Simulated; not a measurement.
# Nb6Mn6Si6, a composed functional +U: a self-consistent calculation at fixed positions

Program: an electronic-structure code (development build), plane waves with its own PAW datasets. The cell is strained, with displaced atoms. It was generated, and needn't be a real material.

## Input

Lengths are in Å, energies in eV and positions fractional. Keys for the starting density, mixing and convergence are left out.

```yaml
crystal:
  lattice:
    - [6.266572, 0.04145, 0.012822]
    - [-3.097389, 5.504179, 0.062654]
    - [0.014201, 0.088326, 7.20713]
  atoms:
    - { symbol: Nb, position: [0.602111, 0.969652, 0.256025] }
    - { symbol: Nb, position: [0.588406, 0.028253, 0.747878] }
    - { symbol: Nb, position: [0.380439, 0.385554, 0.255608] }
    - { symbol: Nb, position: [0.475741, 0.432297, 0.717382] }
    - { symbol: Nb, position: [0.054477, 0.607463, 0.244979] }
    - { symbol: Nb, position: [0.016458, 0.541434, 0.762481] }
    - { symbol: Mn, position: [0.214131, 0.972012, 0.992446] }
    - { symbol: Mn, position: [0.251264, 0.96576, 0.504865] }
    - { symbol: Mn, position: [0.759695, 0.779442, 0.99039] }
    - { symbol: Mn, position: [0.788555, 0.761196, 0.504357] }
    - { symbol: Mn, position: [0.028167, 0.24448, 0.015589] }
    - { symbol: Mn, position: [0.006011, 0.265563, 0.531585] }
    - { symbol: Si, position: [0.338651, 0.67799, 0.986281] }
    - { symbol: Si, position: [0.33475, 0.655904, 0.496356] }
    - { symbol: Si, position: [0.662295, 0.349836, 0.022865] }
    - { symbol: Si, position: [0.700168, 0.366468, 0.524654] }
    - { symbol: Si, position: [0.979515, 0.974617, 0.249092] }
    - { symbol: Si, position: [0.992838, 0.044018, 0.7484] }
kpoints:
  mp_grid: { grid: [4, 3, 3], shift: [0.5, 0.5, 0.0] }
magnetization:
  spin_polarized: false
scf:
  occupations: { method: fermi_dirac }
  lower_state_search: "off"
hamiltonian:
  pseudopotentials: { kind: paw }
  xc: { exchange: r2scan, correlation: pbesol }
  hubbard:
    projectors: all-electron-ortho-atomic
    sites:
      - { species: Mn, l: d, u_eff: 3.72 }
      - { species: Nb, l: d, u_eff: 2.04 }
basis:
  ecutwfc: 500
```

## Result

- Free energy: -54680.7814 eV per cell, -3037.8212 eV per atom (its zero depends on the PAW datasets)
- Energy extrapolated to zero smearing: -54680.6264 eV per cell
- Valence electrons: 192
- k-points at the start of the run: 18
- Spin: not polarised

Electrons near each atom are the smooth valence density's integral over a sphere (radii in Å: Nb 1.40, Mn 1.40, Si 1.40). The spheres may overlap, only waves up to 11 Å⁻¹ are summed, and the values aren't ionic charges.

| Atom | Electrons |
|---|---|
| Nb 1 | 11.47 |
| Nb 2 | 11.52 |
| Nb 3 | 11.43 |
| Nb 4 | 11.68 |
| Nb 5 | 11.55 |
| Nb 6 | 11.64 |
| Mn 7 | 14.97 |
| Mn 8 | 14.87 |
| Mn 9 | 15.06 |
| Mn 10 | 15.13 |
| Mn 11 | 15.14 |
| Mn 12 | 15.42 |
| Si 13 | 4.20 |
| Si 14 | 4.33 |
| Si 15 | 3.79 |
| Si 16 | 4.52 |
| Si 17 | 4.43 |
| Si 18 | 4.39 |

Eigenvalues of the Hubbard occupation matrices (for one spin):

- Nb 1 4d: 0.37 0.41 0.41 0.51 0.52
- Nb 2 4d: 0.37 0.42 0.43 0.46 0.52
- Nb 3 4d: 0.34 0.41 0.44 0.49 0.53
- Nb 4 4d: 0.34 0.41 0.46 0.51 0.53
- Nb 5 4d: 0.35 0.41 0.45 0.48 0.55
- Nb 6 4d: 0.32 0.42 0.44 0.50 0.56
- Mn 7 3d: 0.17 0.30 0.78 0.82 0.87
- Mn 8 3d: 0.15 0.28 0.81 0.83 0.87
- Mn 9 3d: 0.17 0.41 0.77 0.80 0.85
- Mn 10 3d: 0.21 0.35 0.74 0.83 0.86
- Mn 11 3d: 0.20 0.30 0.80 0.83 0.84
- Mn 12 3d: 0.27 0.44 0.74 0.76 0.83

Long-wave Fourier components of the smooth valence density, as its integral over the cell times exp(-iG·r), in electrons:

| h k l | d, Å | Re | Im |
|---|---|---|---|
| 0 0 1 | 7.205 | -1.94 | 3.71 |
| 0 1 0 | 5.523 | 12.6 | 3.35 |
| 1 0 0 | 5.481 | 18.6 | -3.72 |
| 1 -1 0 | 5.420 | 9.85 | 4.21 |
| 0 1 1 | 4.437 | 9.71 | -1.90 |
| 1 0 1 | 4.396 | -2.97 | -1.95 |
| 1 -1 -1 | 4.350 | 0.58 | 5.99 |
| 0 1 -1 | 4.332 | -1.19 | 2.86 |
| 1 0 -1 | 4.330 | 10.2 | -0.51 |
| 1 -1 1 | 4.313 | 7.49 | 0.09 |
| 0 0 2 | 3.603 | 23.6 | -7.97 |
| 1 1 0 | 3.193 | -25.2 | -8.80 |
| 1 -2 0 | 3.157 | -28.8 | -13.7 |
| 2 -1 0 | 3.133 | -27.2 | 24.2 |

This state isn't known to be the ground state.
